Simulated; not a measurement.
# Co2O6Pb2, PBE: a self-consistent calculation at fixed positions

Program: an electronic-structure code (development build), plane waves with its own PAW datasets. The cell is a known structure type with other elements put in, at an estimated volume. It was generated, and needn't be a real material.

## Input

Lengths are in Å, energies in eV and positions fractional. Keys for the starting density, mixing and convergence are left out.

```yaml
crystal:
  lattice:
    - [3.86066208, 0.0, 0.0]
    - [0.0, 3.86066208, 0.0]
    - [0.0, 0.0, 7.72132417]
  atoms:
    - { symbol: Co, position: [0.0, 0.0, 0.0], spin: 5.0 }
    - { symbol: Co, position: [0.0, 0.0, 0.5], spin: -5.0 }
    - { symbol: O, position: [0.5, 0.0, 0.0] }
    - { symbol: O, position: [0.5, 0.0, 0.5] }
    - { symbol: O, position: [0.0, 0.5, 0.0] }
    - { symbol: O, position: [0.0, 0.5, 0.5] }
    - { symbol: O, position: [0.0, 0.0, 0.25] }
    - { symbol: O, position: [0.0, 0.0, 0.75] }
    - { symbol: Pb, position: [0.5, 0.5, 0.25] }
    - { symbol: Pb, position: [0.5, 0.5, 0.75] }
kpoints:
  mp_grid: { grid: [5, 5, 3], shift: [0.0, 0.0, 0.0] }
magnetization:
  spin_polarized: true
scf:
  occupations: { method: gaussian, width: 0.0314 }
hamiltonian:
  pseudopotentials: { kind: paw }
  xc: pbe
basis:
  ecutwfc: 420
```

## Result

- Free energy: -37463.2200 eV per cell, -3746.3220 eV per atom (its zero depends on the PAW datasets)
- Energy extrapolated to zero smearing: -37463.2187 eV per cell
- Valence electrons: 98
- k-points at the start of the run: 12
- Spin: collinear
- Total spin moment of the cell: about 0.0 μB

Electrons near each atom are the smooth valence density's integral over a sphere (radii in Å: Co 1.39, O 0.95, Pb 1.40). The spheres may overlap, only waves up to 11 Å⁻¹ are summed, and the values aren't ionic charges. The spin moments are the program's own, from other spheres that don't overlap.

| Atom | Electrons | Spin moment, μB |
|---|---|---|
| Co 1 | 17.53 | 1.34 |
| Co 2 | 17.53 | -1.34 |
| O 3 | 5.60 | 0.12 |
| O 4 | 5.60 | -0.12 |
| O 5 | 5.60 | 0.12 |
| O 6 | 5.60 | -0.12 |
| O 7 | 5.61 | 0.00 |
| O 8 | 5.61 | 0.00 |
| Pb 9 | 11.70 | 0.00 |
| Pb 10 | 11.70 | 0.00 |

Long-wave Fourier components of the smooth valence density, as the integral over the cell of the density times exp(-iG·r), in electrons:

| h k l | d, Å | Re | Im |
|---|---|---|---|
| 0 0 2 | 3.861 | 19.1 | 0.00 |
| 0 1 0 | 3.861 | 19.2 | 0.00 |
| 1 0 0 | 3.861 | 19.2 | 0.00 |
| 0 1 2 | 2.730 | 28.6 | 0.00 |
| 0 1 -2 | 2.730 | 28.6 | 0.00 |
| 1 0 2 | 2.730 | 28.6 | 0.00 |
| 1 0 -2 | 2.730 | 28.6 | 0.00 |
| 1 1 0 | 2.730 | 28.6 | 0.00 |
| 1 -1 0 | 2.730 | 28.6 | 0.00 |
| 1 1 2 | 2.229 | -10.2 | 0.00 |
| 1 1 -2 | 2.229 | -10.2 | 0.00 |
| 1 -1 2 | 2.229 | -10.2 | 0.00 |
| 1 -1 -2 | 2.229 | -10.2 | 0.00 |
| 0 0 4 | 1.930 | 43.5 | 0.00 |

This state isn't known to be the ground state.
